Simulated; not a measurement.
# Ti2ClO2, PBE: a self-consistent calculation at fixed positions

Program: an electronic-structure code (development build), plane waves with its own PAW datasets. The cell is a crystal's, with a point defect. It was generated, and needn't be a real material.

## Input

Lengths are in Å, energies in eV and positions fractional. Keys for the starting density, mixing and convergence are left out.

```yaml
crystal:
  lattice:
    - [3.646867, 0.026032, 0.010201]
    - [0.023216, 3.305497, 0.01825]
    - [0.021614, 0.043358, 7.740804]
  atoms:
    - { symbol: Ti, position: [0.995543, 0.489869, 0.120151] }
    - { symbol: Ti, position: [0.509665, 0.002006, 0.876696] }
    - { symbol: Cl, position: [0.992286, 0.00338, 0.321195] }
    - { symbol: O, position: [0.993825, 0.997635, 0.930985] }
    - { symbol: O, position: [0.498358, 0.500279, 0.064326] }
kpoints:
  mp_grid: { grid: [5, 5, 3], shift: [0.0, 0.5, 0.5] }
magnetization:
  spin_polarized: false
scf:
  occupations: { method: fermi_dirac }
  lower_state_search: "off"
hamiltonian:
  pseudopotentials: { kind: paw }
  xc: pbe
basis:
  ecutwfc: 420
```

## Result

- Free energy: -7218.1655 eV per cell, -1443.6331 eV per atom (its zero depends on the PAW datasets)
- Energy extrapolated to zero smearing: -7218.0773 eV per cell
- Valence electrons: 43
- k-points at the start of the run: 38
- Spin: not polarised

Electrons near each atom are the smooth valence density's integral over a sphere (radii in Å: Ti 1.40, Cl 1.28, O 0.95). The spheres may overlap, only waves up to 11 Å⁻¹ are summed, and the values aren't ionic charges.

| Atom | Electrons |
|---|---|
| Ti 1 | 11.84 |
| Ti 2 | 11.46 |
| Cl 3 | 6.37 |
| O 4 | 5.82 |
| O 5 | 5.81 |

Long-wave Fourier components of the smooth valence density, as its integral over the cell times exp(-iG·r), in electrons:

| h k l | d, Å | Re | Im |
|---|---|---|---|
| 0 0 1 | 7.740 | 23.5 | -5.38 |
| 0 0 2 | 3.870 | 4.60 | 3.84 |
| 1 0 0 | 3.647 | 4.40 | 1.09 |
| 1 0 1 | 3.306 | -1.76 | -9.94 |
| 0 1 0 | 3.305 | 3.83 | -0.60 |
| 1 0 -1 | 3.292 | -1.56 | 11.0 |
| 0 1 1 | 3.052 | -2.04 | 10.1 |
| 0 1 -1 | 3.027 | -1.29 | -10.7 |
| 1 0 2 | 2.661 | -2.32 | -4.86 |
| 1 0 -2 | 2.647 | -1.34 | 4.88 |
| 0 0 3 | 2.580 | -3.44 | 0.67 |
| 0 1 2 | 2.527 | -2.30 | 20.5 |
| 0 1 -2 | 2.500 | -1.64 | -20.2 |
| 1 1 0 | 2.466 | -1.95 | 0.19 |

This state isn't known to be the ground state.
